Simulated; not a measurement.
# Zn2Se4O10, r2SCAN: a self-consistent calculation at fixed positions

Program: an electronic-structure code (development build), plane waves with its own PAW datasets. The cell is a known structure type with other elements put in, then strained and with its atoms displaced. It was generated, and needn't be a real material.

## Input

Lengths are in Å, energies in eV and positions fractional. Keys for the starting density, mixing and convergence are left out.

```yaml
crystal:
  lattice:
    - [3.897393, 5.523426, 0.051565]
    - [4.003617, -5.598728, 0.092619]
    - [2.81388, -0.00869, -5.12495]
  atoms:
    - { symbol: Zn, position: [0.599378, 0.413258, 0.746457] }
    - { symbol: Zn, position: [0.401911, 0.586774, 0.254173] }
    - { symbol: Se, position: [0.288784, 0.996782, 0.378262] }
    - { symbol: Se, position: [0.990287, 0.71158, 0.116693] }
    - { symbol: Se, position: [0.720246, 0.999402, 0.627796] }
    - { symbol: Se, position: [0.005911, 0.288971, 0.870073] }
    - { symbol: O, position: [0.473282, 0.922624, 0.274613] }
    - { symbol: O, position: [0.074218, 0.520024, 0.225012] }
    - { symbol: O, position: [0.529429, 0.081612, 0.725287] }
    - { symbol: O, position: [0.922782, 0.467189, 0.776259] }
    - { symbol: O, position: [0.413354, 0.28069, 0.177565] }
    - { symbol: O, position: [0.726216, 0.592182, 0.321376] }
    - { symbol: O, position: [0.592435, 0.731196, 0.813771] }
    - { symbol: O, position: [0.273876, 0.41039, 0.671727] }
    - { symbol: O, position: [0.09962, 0.922855, 0.244835] }
    - { symbol: O, position: [0.909411, 0.082703, 0.750037] }
kpoints:
  mp_grid: { grid: [3, 3, 4], shift: [0.5, 0.5, 0.5] }
magnetization:
  spin_polarized: false
scf:
  occupations: { method: fermi_dirac }
  lower_state_search: "off"
hamiltonian:
  pseudopotentials: { kind: paw }
  xc: r2scan
basis:
  ecutwfc: 500
```

## Result

- Free energy: -34237.3251 eV per cell, -2139.8328 eV per atom (its zero depends on the PAW datasets)
- Energy extrapolated to zero smearing: -34237.3251 eV per cell
- Valence electrons: 148
- k-points at the start of the run: 18
- Spin: not polarised

Electrons near each atom are the smooth valence density's integral over a sphere (radii in Å: Zn 1.40, Se 1.40, O 0.95). The spheres may overlap, only waves up to 11 Å⁻¹ are summed, and the values aren't ionic charges.

| Atom | Electrons |
|---|---|
| Zn 1 | 10.87 |
| Zn 2 | 10.88 |
| Se 3 | 17.40 |
| Se 4 | 16.84 |
| Se 5 | 17.59 |
| Se 6 | 17.50 |
| O 7 | 5.97 |
| O 8 | 5.81 |
| O 9 | 5.87 |
| O 10 | 5.97 |
| O 11 | 5.72 |
| O 12 | 5.84 |
| O 13 | 5.82 |
| O 14 | 5.85 |
| O 15 | 5.89 |
| O 16 | 6.00 |

Long-wave Fourier components of the smooth valence density, as its integral over the cell times exp(-iG·r), in electrons:

| h k l | d, Å | Re | Im |
|---|---|---|---|
| 0 1 0 | 5.975 | 0.58 | -0.32 |
| 1 0 0 | 5.867 | 1.61 | 0.64 |
| 1 -1 0 | 5.560 | -4.57 | 0.57 |
| 0 0 1 | 5.175 | -0.53 | 1.13 |
| 0 1 1 | 5.008 | 13.5 | 0.81 |
| 1 0 1 | 4.973 | -14.0 | 1.94 |
| 1 1 1 | 3.844 | -1.73 | 1.03 |
| 1 -1 1 | 3.801 | -32.0 | -1.01 |
| 1 -1 -1 | 3.775 | 32.0 | -0.99 |
| 1 1 0 | 3.497 | -6.95 | -0.46 |
| 0 1 -1 | 3.318 | -49.9 | -0.11 |
| 1 -2 0 | 3.303 | -23.4 | -0.63 |
| 1 0 -1 | 3.291 | 51.9 | -0.73 |
| 2 -1 0 | 3.248 | -21.0 | 1.46 |

This state isn't known to be the ground state.
